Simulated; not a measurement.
# K4O6S2, a composed functional: a self-consistent calculation at fixed positions

Program: an electronic-structure code (development build), plane waves with its own PAW datasets. The cell is a known structure type with other elements put in, then strained and with its atoms displaced. It was generated, and needn't be a real material.

## Input

Lengths are in Å, energies in eV and positions fractional. Keys for the starting density, mixing and convergence are left out.

```yaml
crystal:
  lattice:
    - [3.160182, 5.180473, 0.008578]
    - [-3.018711, 5.098794, 0.005115]
    - [0.003899, 0.0089, 6.728193]
  atoms:
    - { symbol: K, position: [0.003657, 0.999252, 0.995677] }
    - { symbol: O, position: [0.270017, 0.109864, 0.257817] }
    - { symbol: O, position: [0.610904, 0.271414, 0.264052] }
    - { symbol: O, position: [0.109103, 0.617798, 0.256202] }
    - { symbol: O, position: [0.725707, 0.879054, 0.735442] }
    - { symbol: O, position: [0.378875, 0.73053, 0.741776] }
    - { symbol: O, position: [0.888532, 0.381123, 0.741156] }
    - { symbol: K, position: [0.332645, 0.325614, 0.621543] }
    - { symbol: K, position: [0.672427, 0.665024, 0.37314] }
    - { symbol: S, position: [0.326887, 0.335624, 0.145281] }
    - { symbol: S, position: [0.668165, 0.671095, 0.85237] }
    - { symbol: K, position: [0.999847, 0.004546, 0.502448] }
kpoints:
  mp_grid: { grid: [4, 4, 3], shift: [0.0, 0.0, 0.5] }
magnetization:
  spin_polarized: false
scf:
  occupations: { method: fermi_dirac }
  lower_state_search: "off"
hamiltonian:
  pseudopotentials: { kind: paw }
  xc: { exchange: r2scan, correlation: pbe }
basis:
  ecutwfc: 500
```

## Result

- Free energy: -11396.1273 eV per cell, -949.6773 eV per atom (its zero depends on the PAW datasets)
- Energy extrapolated to zero smearing: -11396.1273 eV per cell
- Valence electrons: 84
- k-points at the start of the run: 26
- Spin: not polarised

Electrons near each atom are the smooth valence density's integral over a sphere (radii in Å: K 1.40, O 0.95, S 1.32). The spheres may overlap, only waves up to 11 Å⁻¹ are summed, and the values aren't ionic charges.

| Atom | Electrons |
|---|---|
| K 1 | 7.89 |
| O 2 | 5.70 |
| O 3 | 5.64 |
| O 4 | 5.67 |
| O 5 | 5.77 |
| O 6 | 5.64 |
| O 7 | 5.65 |
| K 8 | 7.86 |
| K 9 | 7.87 |
| S 10 | 6.08 |
| S 11 | 6.21 |
| K 12 | 7.90 |

Long-wave Fourier components of the smooth valence density, as its integral over the cell times exp(-iG·r), in electrons:

| h k l | d, Å | Re | Im |
|---|---|---|---|
| 0 0 1 | 6.728 | -7.21 | 0.18 |
| 1 0 0 | 5.359 | 2.01 | -0.35 |
| 0 1 0 | 5.232 | 1.82 | -0.03 |
| 1 1 0 | 5.138 | 0.68 | -0.64 |
| 1 0 1 | 4.196 | -4.50 | -0.39 |
| 1 0 -1 | 4.187 | 9.77 | -0.72 |
| 0 1 1 | 4.131 | -4.99 | 1.04 |
| 0 1 -1 | 4.130 | 9.38 | 0.10 |
| 1 1 1 | 4.089 | 10.3 | 0.08 |
| 1 1 -1 | 4.078 | -4.88 | -0.34 |
| 0 0 2 | 3.364 | -18.7 | -0.10 |
| 1 -1 0 | 3.089 | 16.3 | -0.62 |
| 2 1 0 | 3.031 | 16.0 | -1.08 |
| 1 2 0 | 2.962 | 15.4 | -0.77 |

This state isn't known to be the ground state.
